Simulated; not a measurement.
# Zr2N2Br2, PBE: a self-consistent calculation at fixed positions

Program: an electronic-structure code (development build), plane waves with its own PAW datasets. The cell is strained, with displaced atoms. It was generated, and needn't be a real material.

## Input

Lengths are in Å, energies in eV and positions fractional. Keys for the starting density, mixing and convergence are left out.

```yaml
crystal:
  lattice:
    - [3.95439, -0.012142, 0.01043]
    - [-0.010564, 3.471788, 0.041149]
    - [0.022048, 0.099983, 8.358687]
  atoms:
    - { symbol: Zr, position: [0.023365, 0.495435, 0.085534] }
    - { symbol: Zr, position: [0.470071, 0.927262, 0.90647] }
    - { symbol: "N", position: [0.976987, 0.011987, 0.966219] }
    - { symbol: "N", position: [0.512655, 0.496625, 0.051105] }
    - { symbol: Br, position: [0.977584, 0.037044, 0.367626] }
    - { symbol: Br, position: [0.473232, 0.514643, 0.666093] }
kpoints:
  mp_grid: { grid: [5, 5, 2], shift: [0.5, 0.5, 0.0] }
magnetization:
  spin_polarized: false
scf:
  occupations: { method: gaussian, width: 0.1509 }
  lower_state_search: "off"
hamiltonian:
  pseudopotentials: { kind: paw }
  xc: pbe
basis:
  ecutwfc: 420
```

## Result

- Free energy: -14709.1549 eV per cell, -2451.5258 eV per atom (its zero depends on the PAW datasets)
- Energy extrapolated to zero smearing: -14709.1549 eV per cell
- Valence electrons: 48
- k-points at the start of the run: 26
- Spin: not polarised

Electrons near each atom are the smooth valence density's integral over a sphere (radii in Å: Zr 1.40, N 1.02, Br 1.40). The spheres may overlap, only waves up to 11 Å⁻¹ are summed, and the values aren't ionic charges.

| Atom | Electrons |
|---|---|
| Zr 1 | 10.90 |
| Zr 2 | 10.85 |
| N 3 | 5.25 |
| N 4 | 5.25 |
| Br 5 | 6.07 |
| Br 6 | 6.19 |

Long-wave Fourier components of the smooth valence density, as its integral over the cell times exp(-iG·r), in electrons:

| h k l | d, Å | Re | Im |
|---|---|---|---|
| 0 0 1 | 8.357 | 19.9 | 0.67 |
| 0 0 2 | 4.178 | 11.5 | 0.25 |
| 1 0 0 | 3.954 | 0.03 | -1.76 |
| 1 0 1 | 3.582 | 0.77 | -12.5 |
| 1 0 -1 | 3.567 | -1.48 | 10.1 |
| 0 1 0 | 3.471 | -0.76 | 1.98 |
| 0 1 1 | 3.233 | -3.62 | 5.41 |
| 0 1 -1 | 3.179 | 1.32 | -0.97 |
| 1 0 2 | 2.880 | 1.43 | -1.87 |
| 1 0 -2 | 2.864 | 2.47 | 1.84 |
| 0 0 3 | 2.786 | 8.00 | -2.37 |
| 0 1 2 | 2.702 | -0.88 | 16.9 |
| 0 1 -2 | 2.639 | 2.02 | -15.2 |
| 1 -1 0 | 2.617 | 0.45 | 3.95 |

This state isn't known to be the ground state.
